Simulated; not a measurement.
# Ni2C2O6, LDA +U: a self-consistent calculation at fixed positions

Program: an electronic-structure code (development build), plane waves with its own PAW datasets. The cell is a known structure type with other elements put in, at an estimated volume. It was generated, and needn't be a real material.

## Input

Lengths are in Å, energies in eV and positions fractional. Keys for the starting density, mixing and convergence are left out.

```yaml
crystal:
  lattice:
    - [4.37001148, 0.0, 0.0]
    - [-2.18500625, 3.78454193, 0.0]
    - [0.0, -2.52302458, 4.19973027]
  symmetry: { detect: false, time_reversal: true }
  atoms:
    - { symbol: Ni, position: [0.0, 0.0, 0.0], spin: 2.0 }
    - { symbol: Ni, position: [0.5, 0.0, 0.5], spin: 2.0 }
    - { symbol: C, position: [0.25, 0.5, 0.75] }
    - { symbol: C, position: [0.75, 0.5, 0.25] }
    - { symbol: O, position: [0.5387, 0.5, 0.75] }
    - { symbol: O, position: [0.25, 0.7887, 0.75] }
    - { symbol: O, position: [0.9613, 0.2113, 0.75] }
    - { symbol: O, position: [0.4613, 0.5, 0.25] }
    - { symbol: O, position: [0.75, 0.2113, 0.25] }
    - { symbol: O, position: [0.0387, 0.7887, 0.25] }
kpoints:
  mp_grid: { grid: [5, 6, 4], shift: [0.0, 0.0, 0.5] }
magnetization:
  spin_polarized: true
scf:
  occupations: { method: fermi_dirac }
  lower_state_search: standard
hamiltonian:
  pseudopotentials: { kind: paw }
  xc: lda
  hubbard:
    projectors: atomic
    sites: [{ species: Ni, l: d, u_eff: 2.45 }]
    double_counting: amf
basis:
  ecutwfc: 420
```

## Result

- Free energy: -15359.7912 eV per cell, -1535.9791 eV per atom (its zero depends on the PAW datasets)
- Energy extrapolated to zero smearing: -15359.7911 eV per cell
- Valence electrons: 80
- k-points at the start of the run: 60
- Spin: collinear
- Total spin moment of the cell: about 0.0 μB

Electrons near each atom are the smooth valence density's integral over a sphere (radii in Å: Ni 1.38, C 1.06, O 0.95). The spheres may overlap, only waves up to 11 Å⁻¹ are summed, and the values aren't ionic charges. The spin moments are the program's own, from other spheres that don't overlap.

| Atom | Electrons | Spin moment, μB |
|---|---|---|
| Ni 1 | 19.13 | -1.47 |
| Ni 2 | 19.13 | 1.47 |
| C 3 | 6.30 | 0.00 |
| C 4 | 6.30 | 0.00 |
| O 5 | 6.11 | 0.00 |
| O 6 | 6.11 | 0.00 |
| O 7 | 6.11 | 0.00 |
| O 8 | 6.11 | 0.00 |
| O 9 | 6.11 | 0.00 |
| O 10 | 6.11 | 0.00 |

Long-wave Fourier components of the smooth valence density, as its integral over the cell times exp(-iG·r), in electrons:

| h k l | d, Å | Re | Im |
|---|---|---|---|
| 0 1 0 | 3.244 | 18.7 | 0.00 |
| 1 -1 1 | 3.244 | 18.7 | 0.00 |
| 1 0 -1 | 3.244 | 18.7 | 0.00 |
| 1 -1 -1 | 2.421 | 31.0 | 0.00 |
| 1 0 1 | 2.421 | 31.0 | 0.00 |
| 0 1 -2 | 2.421 | 31.0 | 0.00 |
| 1 -2 1 | 2.185 | 15.8 | 0.00 |
| 1 1 -1 | 2.185 | 15.8 | 0.00 |
| 2 -1 0 | 2.185 | 15.8 | 0.00 |
| 0 0 2 | 2.100 | -0.14 | 0.00 |
| 1 -2 0 | 1.938 | -14.0 | 0.00 |
| 1 1 0 | 1.938 | 14.0 | 0.00 |
| 2 -1 -1 | 1.938 | 14.0 | 0.00 |
| 2 -1 1 | 1.938 | -14.0 | 0.00 |

This state isn't known to be the ground state.
